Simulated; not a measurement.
# Tb2O4, PBE +U: a self-consistent calculation at fixed positions

Program: an electronic-structure code (development build), plane waves with its own PAW datasets. The cell is a known structure type with other elements put in, at an estimated volume. It was generated, and needn't be a real material.

## Input

Lengths are in Å, energies in eV and positions fractional. Keys for the starting density, mixing and convergence are left out.

```yaml
crystal:
  lattice:
    - [2.6330131, 2.6330131, 0.0]
    - [-2.6330131, 2.6330131, 0.0]
    - [0.0, 0.0, 5.26602619]
  atoms:
    - { symbol: Tb, position: [0.0, 0.0, 0.0], spin: -2.0 }
    - { symbol: Tb, position: [0.5, 0.5, 0.5], spin: 2.0 }
    - { symbol: O, position: [0.5, 0.0, 0.25] }
    - { symbol: O, position: [0.0, 0.5, 0.75] }
    - { symbol: O, position: [0.5, 0.0, 0.75] }
    - { symbol: O, position: [0.0, 0.5, 0.25] }
kpoints:
  mp_grid: { grid: [5, 5, 4], shift: [0.5, 0.5, 0.0] }
magnetization:
  spin_polarized: true
scf:
  occupations: { method: fermi_dirac, width: 0.0129 }
  lower_state_search: "off"
hamiltonian:
  pseudopotentials: { kind: paw }
  xc: pbe
  hubbard:
    projectors: all-electron-ortho-atomic
    sites: [{ species: Tb, l: f, u_eff: 5.58 }]
basis:
  ecutwfc: 420
```

## Result

- Free energy: -22162.2892 eV per cell, -3693.7149 eV per atom (its zero depends on the PAW datasets)
- Valence electrons: 62
- Spin: collinear
- Total spin moment of the cell: about 0.0 μB

Electrons near each atom are the smooth valence density's integral over a sphere (radii in Å: Tb 1.40, O 0.95). The spheres may overlap, only waves up to 11 Å⁻¹ are summed, and the values aren't ionic charges. The spin moments are the program's own, from other spheres that don't overlap.

| Atom | Electrons | Spin moment, μB |
|---|---|---|
| Tb 1 | 16.88 | -6.32 |
| Tb 2 | 16.88 | 6.32 |
| O 3 | 5.71 | 0.00 |
| O 4 | 5.71 | 0.00 |
| O 5 | 5.71 | 0.00 |
| O 6 | 5.71 | 0.00 |

Long-wave Fourier components of the smooth valence density, as its integral over the cell times exp(-iG·r), in electrons:

| h k l | d, Å | Re | Im |
|---|---|---|---|
| 0 1 1 | 3.040 | 23.1 | 0.00 |
| 0 1 -1 | 3.040 | 23.1 | 0.00 |
| 1 0 1 | 3.040 | 23.1 | 0.00 |
| 1 0 -1 | 3.040 | 23.1 | 0.00 |
| 1 1 0 | 2.633 | 3.85 | 0.00 |
| 1 -1 0 | 2.633 | 3.85 | 0.00 |
| 0 0 2 | 2.633 | 3.84 | 0.00 |
| 0 2 0 | 1.862 | 24.3 | 0.00 |
| 2 0 0 | 1.862 | 24.3 | 0.00 |
| 1 1 2 | 1.862 | 24.3 | 0.00 |
| 1 1 -2 | 1.862 | 24.3 | 0.00 |
| 1 -1 2 | 1.862 | 24.3 | 0.00 |
| 1 -1 -2 | 1.862 | 24.3 | 0.00 |
| 1 2 1 | 1.588 | 10.1 | 0.00 |

This state isn't known to be the ground state. An open f shell has many self-consistent states, and a run often ends in a higher one.
